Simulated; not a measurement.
# Rb2CrCl4, a composed functional: a self-consistent calculation at fixed positions

Program: an electronic-structure code (development build), plane waves with its own PAW datasets. The cell is a slab in vacuum. It was generated, and needn't be a real material.

## Input

Lengths are in Å, energies in eV and positions fractional. Keys for the starting density, mixing and convergence are left out.

```yaml
crystal:
  lattice:
    - [11.293891, 0.0, 0.0]
    - [1.377282, 4.909868, 0.0]
    - [0.0, 0.0, 11.458817]
  atoms:
    - { symbol: Rb, position: [0.067071, 0.481205, 0.188311] }
    - { symbol: Rb, position: [0.4562, 0.752425, 0.28512] }
    - { symbol: Cr, position: [0.750684, 0.157138, 0.2266] }
    - { symbol: Cl, position: [0.455317, 0.284429, 0.233879] }
    - { symbol: Cl, position: [0.624914, 0.661232, 0.109729] }
    - { symbol: Cl, position: [0.092263, 0.96543, 0.213509] }
    - { symbol: Cl, position: [0.280142, 0.306998, 0.042168] }
kpoints:
  mp_grid: { grid: [2, 4, 1], shift: [0.5, 0.0, 0.0] }
magnetization:
  spin_polarized: false
scf:
  occupations: { method: gaussian, width: 0.0163 }
  lower_state_search: "off"
hamiltonian:
  pseudopotentials: { kind: paw }
  xc: { exchange: slater, correlation: pbe }
basis:
  ecutwfc: 420
```

## Result

- Free energy: -13653.3370 eV per cell, -1950.4767 eV per atom (its zero depends on the PAW datasets)
- Energy extrapolated to zero smearing: -13653.3291 eV per cell
- Valence electrons: 60
- k-points at the start of the run: 4
- Spin: not polarised

Electrons near each atom are the smooth valence density's integral over a sphere (radii in Å: Rb 1.40, Cr 1.40, Cl 1.28). The spheres may overlap, only waves up to 11 Å⁻¹ are summed, and the values aren't ionic charges.

| Atom | Electrons |
|---|---|
| Rb 1 | 7.62 |
| Rb 2 | 7.64 |
| Cr 3 | 12.46 |
| Cl 4 | 6.16 |
| Cl 5 | 6.04 |
| Cl 6 | 6.21 |
| Cl 7 | 6.02 |

Long-wave Fourier components of the smooth valence density, as its integral over the cell times exp(-iG·r), in electrons:

| h k l | d, Å | Re | Im |
|---|---|---|---|
| 0 0 1 | 11.459 | 17.5 | -48.4 |
| 1 0 0 | 10.874 | -7.27 | 0.03 |
| 1 0 1 | 7.888 | 3.81 | 2.27 |
| 1 0 -1 | 7.888 | -3.48 | -7.30 |
| 0 0 2 | 5.729 | -27.8 | -18.0 |
| 2 0 0 | 5.437 | 0.36 | -7.52 |
| 1 0 2 | 5.069 | 2.54 | -11.0 |
| 1 0 -2 | 5.069 | -0.94 | -3.83 |
| 1 1 0 | 5.011 | 4.18 | 3.05 |
| 2 0 1 | 4.912 | -11.6 | -9.18 |
| 2 0 -1 | 4.912 | 0.89 | -2.15 |
| 0 1 0 | 4.910 | -0.50 | -8.74 |
| 1 1 1 | 4.591 | -2.53 | -6.41 |
| 1 1 -1 | 4.591 | -8.16 | 9.76 |

This state isn't known to be the ground state.
